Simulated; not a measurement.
# P2In2Ba3, PBE: a self-consistent calculation at fixed positions

Program: an electronic-structure code (development build), plane waves with its own PAW datasets. The cell is a known structure type with other elements put in, then strained and with its atoms displaced. It was generated, and needn't be a real material.

## Input

Lengths are in Å, energies in eV and positions fractional. Keys for the starting density, mixing and convergence are left out.

```yaml
crystal:
  lattice:
    - [0.014838, 0.036047, 5.343957]
    - [4.666227, 0.05379, 0.013033]
    - [2.446493, 10.399697, -2.594353]
  atoms:
    - { symbol: P, position: [0.432001, 0.045038, 0.878451] }
    - { symbol: P, position: [0.570139, 0.957486, 0.132997] }
    - { symbol: In, position: [0.299878, 0.622482, 0.730886] }
    - { symbol: In, position: [0.594879, 0.392786, 0.272701] }
    - { symbol: Ba, position: [0.980938, 0.435205, 0.996009] }
    - { symbol: Ba, position: [0.16739, 0.822079, 0.328279] }
    - { symbol: Ba, position: [0.779547, 0.180846, 0.616778] }
kpoints:
  mp_grid: { grid: [4, 4, 2], shift: [0.0, 0.0, 0.5] }
magnetization:
  spin_polarized: false
scf:
  occupations: { method: fermi_dirac }
  lower_state_search: "off"
hamiltonian:
  pseudopotentials: { kind: paw }
  xc: pbe
basis:
  ecutwfc: 420
```

## Result

- Free energy: -30559.2853 eV per cell, -4365.6122 eV per atom (its zero depends on the PAW datasets)
- Energy extrapolated to zero smearing: -30559.2078 eV per cell
- Valence electrons: 66
- k-points at the start of the run: 16
- Spin: not polarised

Electrons near each atom are the smooth valence density's integral over a sphere (radii in Å: P 1.39, In 1.40, Ba 1.40). The spheres may overlap, only waves up to 11 Å⁻¹ are summed, and the values aren't ionic charges.

| Atom | Electrons |
|---|---|
| P 1 | 4.20 |
| P 2 | 4.28 |
| In 3 | 11.42 |
| In 4 | 11.49 |
| Ba 5 | 7.32 |
| Ba 6 | 7.38 |
| Ba 7 | 7.34 |

Long-wave Fourier components of the smooth valence density, as its integral over the cell times exp(-iG·r), in electrons:

| h k l | d, Å | Re | Im |
|---|---|---|---|
| 0 0 1 | 10.388 | 1.30 | -1.88 |
| 0 0 2 | 5.194 | -17.3 | -0.20 |
| 1 0 0 | 5.192 | -7.60 | -2.56 |
| 1 0 -1 | 5.158 | -7.52 | -4.68 |
| 0 1 1 | 4.574 | -5.64 | -1.26 |
| 0 1 0 | 4.530 | -9.07 | -1.72 |
| 1 0 1 | 4.258 | 9.48 | 2.71 |
| 1 0 -2 | 4.203 | 6.53 | 7.40 |
| 0 1 2 | 3.911 | 4.19 | -6.76 |
| 0 1 -1 | 3.829 | 2.54 | -0.55 |
| 1 1 0 | 3.524 | 16.2 | 3.95 |
| 1 -1 -1 | 3.505 | 15.5 | 7.78 |
| 0 0 3 | 3.463 | 14.3 | 4.40 |
| 1 1 1 | 3.364 | -16.7 | -5.34 |

This state isn't known to be the ground state.
